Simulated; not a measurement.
# F6CoReNa2, a composed functional: a self-consistent calculation at fixed positions

Program: an electronic-structure code (development build), plane waves with its own PAW datasets. The cell is a known structure type with other elements put in, then strained and with its atoms displaced. It was generated, and needn't be a real material.

## Input

Lengths are in Å, energies in eV and positions fractional. Keys for the starting density, mixing and convergence are left out.

```yaml
crystal:
  lattice:
    - [0.053161, 5.696277, -0.013888]
    - [5.605808, 0.053161, 0.01951]
    - [2.815541, 2.884644, -3.929382]
  atoms:
    - { symbol: F, position: [0.206569, 0.297117, 0.023906] }
    - { symbol: F, position: [0.268534, 0.770194, 4.3e-05] }
    - { symbol: F, position: [0.769649, 0.718338, 0.991874] }
    - { symbol: F, position: [0.701808, 0.2298, 0.007745] }
    - { symbol: Co, position: [0.999993, 0.995123, 0.000663] }
    - { symbol: Re, position: [0.49891, 0.49728, 0.993515] }
    - { symbol: Na, position: [0.721563, 0.247004, 0.504332] }
    - { symbol: Na, position: [0.234814, 0.777476, 0.504281] }
    - { symbol: F, position: [0.258955, 0.267881, 0.473444] }
    - { symbol: F, position: [0.760295, 0.747359, 0.48944] }
kpoints:
  mp_grid: { grid: [4, 4, 5], shift: [0.0, 0.0, 0.0] }
magnetization:
  spin_polarized: false
scf:
  occupations: { method: tetrahedron }
  lower_state_search: "off"
hamiltonian:
  pseudopotentials: { kind: paw }
  xc: { exchange: r2scan, correlation: pbe }
basis:
  ecutwfc: 500
```

## Result

- Free energy: -23844.3046 eV per cell, -2384.4305 eV per atom (its zero depends on the PAW datasets)
- Valence electrons: 92
- k-points at the start of the run: 42
- Spin: not polarised

Electrons near each atom are the smooth valence density's integral over a sphere (radii in Å: F 0.96, Co 1.39, Re 1.40, Na 1.40). The spheres may overlap, only waves up to 11 Å⁻¹ are summed, and the values aren't ionic charges.

| Atom | Electrons |
|---|---|
| F 1 | 6.83 |
| F 2 | 6.82 |
| F 3 | 6.81 |
| F 4 | 6.85 |
| Co 5 | 16.70 |
| Re 6 | 14.72 |
| Na 7 | 8.12 |
| Na 8 | 8.12 |
| F 9 | 6.85 |
| F 10 | 6.84 |

Long-wave Fourier components of the smooth valence density, as its integral over the cell times exp(-iG·r), in electrons:

| h k l | d, Å | Re | Im |
|---|---|---|---|
| 1 0 1 | 4.624 | 2.22 | -0.73 |
| 1 0 0 | 4.602 | 2.68 | -0.21 |
| 0 1 0 | 4.580 | 2.52 | 0.38 |
| 0 1 1 | 4.549 | -0.86 | 0.32 |
| 1 1 1 | 4.033 | 22.0 | 1.75 |
| 1 -1 0 | 3.958 | 21.4 | -3.57 |
| 0 0 1 | 3.932 | 22.1 | -1.55 |
| 2 0 1 | 2.848 | 23.5 | 0.89 |
| 1 1 0 | 2.818 | 21.6 | 3.12 |
| 1 1 2 | 2.813 | 22.0 | 1.05 |
| 0 2 1 | 2.803 | 23.8 | 0.73 |
| 1 -1 1 | 2.801 | 21.5 | 1.14 |
| 1 -1 -1 | 2.778 | 20.3 | 4.03 |
| 2 1 2 | 2.434 | -1.90 | -1.46 |

This state isn't known to be the ground state.
